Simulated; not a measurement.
# Be2As4, LDA: a self-consistent calculation at fixed positions

Program: an electronic-structure code (development build), plane waves with its own PAW datasets. The cell is a known structure type with other elements put in, at an estimated volume. It was generated, and needn't be a real material.

## Input

Lengths are in Å, energies in eV and positions fractional. Keys for the starting density, mixing and convergence are left out.

```yaml
crystal:
  lattice:
    - [0.0, 3.173359, 0.0]
    - [4.359522, -1.586679, 0.0]
    - [-0.721766, 1.586679, -6.469161]
  atoms:
    - { symbol: Be, position: [0.8452, 0.3922, 0.7018] }
    - { symbol: Be, position: [0.1548, 0.6078, 0.2982] }
    - { symbol: As, position: [0.1665, 0.2568, 0.9688] }
    - { symbol: As, position: [0.8785, 0.7432, 0.0312] }
    - { symbol: As, position: [0.5933, 0.8021, 0.6067] }
    - { symbol: As, position: [0.3979, 0.1979, 0.3933] }
kpoints:
  mp_grid: { grid: [6, 4, 3], shift: [0.5, 0.5, 0.0] }
magnetization:
  spin_polarized: false
scf:
  occupations: { method: fermi_dirac }
  lower_state_search: "off"
hamiltonian:
  pseudopotentials: { kind: paw }
  xc: lda
basis:
  ecutwfc: 420
```

## Result

- Free energy: -19268.6117 eV per cell, -3211.4353 eV per atom (its zero depends on the PAW datasets)
- Energy extrapolated to zero smearing: -19268.5683 eV per cell
- Valence electrons: 64
- k-points at the start of the run: 36
- Spin: not polarised

Electrons near each atom are the smooth valence density's integral over a sphere (radii in Å: Be 1.31, As 1.40). The spheres may overlap, only waves up to 11 Å⁻¹ are summed, and the values aren't ionic charges.

| Atom | Electrons |
|---|---|
| Be 1 | 1.87 |
| Be 2 | 1.87 |
| As 3 | 14.24 |
| As 4 | 14.24 |
| As 5 | 14.02 |
| As 6 | 14.02 |

Long-wave Fourier components of the smooth valence density, as its integral over the cell times exp(-iG·r), in electrons:

| h k l | d, Å | Re | Im |
|---|---|---|---|
| 0 0 1 | 6.469 | 4.44 | 0.00 |
| 0 1 0 | 4.333 | 5.08 | 0.00 |
| 0 1 -1 | 3.800 | 1.61 | 0.00 |
| 0 1 1 | 3.428 | -13.7 | 0.00 |
| 0 0 2 | 3.235 | 23.1 | 0.00 |
| 1 0 0 | 2.928 | -3.52 | -2.16 |
| 1 -1 1 | 2.928 | -3.52 | -2.17 |
| 1 0 1 | 2.880 | 19.3 | -1.94 |
| 1 -1 0 | 2.880 | 19.3 | -1.94 |
| 0 1 -2 | 2.742 | -23.2 | 0.00 |
| 1 0 -1 | 2.497 | 25.7 | -0.62 |
| 1 -1 2 | 2.497 | 25.7 | -0.62 |
| 0 1 2 | 2.464 | 23.3 | 0.00 |
| 1 0 2 | 2.409 | 21.0 | -1.92 |

This state isn't known to be the ground state.
